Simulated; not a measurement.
# Pb2Tl4Hf2Se8, a composed functional: a self-consistent calculation at fixed positions

Program: an electronic-structure code (development build), plane waves with its own PAW datasets. The cell is a slab in vacuum. It was generated, and needn't be a real material.

## Input

Lengths are in Å, energies in eV and positions fractional. Keys for the starting density, mixing and convergence are left out.

```yaml
crystal:
  lattice:
    - [9.128342, 0.0, 0.0]
    - [2.329268, -11.230969, 0.0]
    - [0.0, 0.0, 15.27124]
  atoms:
    - { symbol: Pb, position: [0.177666, 0.37631, 0.174826] }
    - { symbol: Pb, position: [0.259743, 0.997106, 0.255947] }
    - { symbol: Tl, position: [0.526276, 0.093087, 0.031513] }
    - { symbol: Tl, position: [0.674128, 0.373778, 0.165374] }
    - { symbol: Tl, position: [0.580315, 0.745711, 0.078756] }
    - { symbol: Tl, position: [0.7731, 0.989284, 0.243866] }
    - { symbol: Hf, position: [0.026133, 0.10216, 0.005899] }
    - { symbol: Hf, position: [0.08763, 0.735629, 0.091614] }
    - { symbol: Se, position: [0.266627, 0.926617, 0.056273] }
    - { symbol: Se, position: [0.073451, 0.804312, 0.270366] }
    - { symbol: Se, position: [0.852293, 0.91003, 0.053915] }
    - { symbol: Se, position: [0.347017, 0.589483, 0.137735] }
    - { symbol: Se, position: [0.522117, 0.795343, 0.288291] }
    - { symbol: Se, position: [0.973237, 0.175723, 0.184178] }
    - { symbol: Se, position: [0.922146, 0.578869, 0.133806] }
    - { symbol: Se, position: [0.457291, 0.200693, 0.233803] }
kpoints:
  mp_grid: { grid: [2, 2, 1], shift: [0.5, 0.5, 0.0] }
magnetization:
  spin_polarized: false
scf:
  occupations: { method: fermi_dirac }
  lower_state_search: "off"
hamiltonian:
  pseudopotentials: { kind: paw }
  xc: { exchange: { slater: 0.18, pbe: 0.82 }, correlation: lyp }
basis:
  ecutwfc: 420
```

## Result

- Free energy: -143948.3492 eV per cell, -8996.7718 eV per atom (its zero depends on the PAW datasets)
- Energy extrapolated to zero smearing: -143948.1574 eV per cell
- Valence electrons: 260
- k-points at the start of the run: 2
- Spin: not polarised

Electrons near each atom are the smooth valence density's integral over a sphere (radii in Å: Pb 1.40, Tl 1.40, Hf 1.40, Se 1.40). The spheres may overlap, only waves up to 11 Å⁻¹ are summed, and the values aren't ionic charges.

| Atom | Electrons |
|---|---|
| Pb 1 | 11.80 |
| Pb 2 | 11.83 |
| Tl 3 | 11.11 |
| Tl 4 | 11.12 |
| Tl 5 | 11.14 |
| Tl 6 | 11.14 |
| Hf 7 | 23.56 |
| Hf 8 | 23.73 |
| Se 9 | 14.92 |
| Se 10 | 14.81 |
| Se 11 | 14.94 |
| Se 12 | 14.87 |
| Se 13 | 14.70 |
| Se 14 | 14.86 |
| Se 15 | 14.91 |
| Se 16 | 14.81 |

Long-wave Fourier components of the smooth valence density, as its integral over the cell times exp(-iG·r), in electrons:

| h k l | d, Å | Re | Im |
|---|---|---|---|
| 0 0 1 | 15.271 | 135 | -168 |
| 0 1 0 | 11.231 | 56.4 | 30.7 |
| 0 1 1 | 9.048 | 49.1 | -6.60 |
| 0 1 -1 | 9.048 | 6.71 | 33.5 |
| 1 0 0 | 8.938 | 34.9 | -25.4 |
| 1 1 0 | 7.809 | 23.6 | 5.83 |
| 1 0 1 | 7.714 | 19.7 | -21.5 |
| 1 0 -1 | 7.714 | 54.8 | -1.73 |
| 0 0 2 | 7.636 | -19.9 | -110 |
| 1 1 1 | 6.953 | 31.1 | -4.36 |
| 1 1 -1 | 6.953 | 9.73 | 11.4 |
| 1 -1 0 | 6.390 | 2.28 | -8.61 |
| 0 1 2 | 6.314 | 32.0 | 26.3 |
| 0 1 -2 | 6.314 | 2.94 | -7.38 |

This state isn't known to be the ground state.
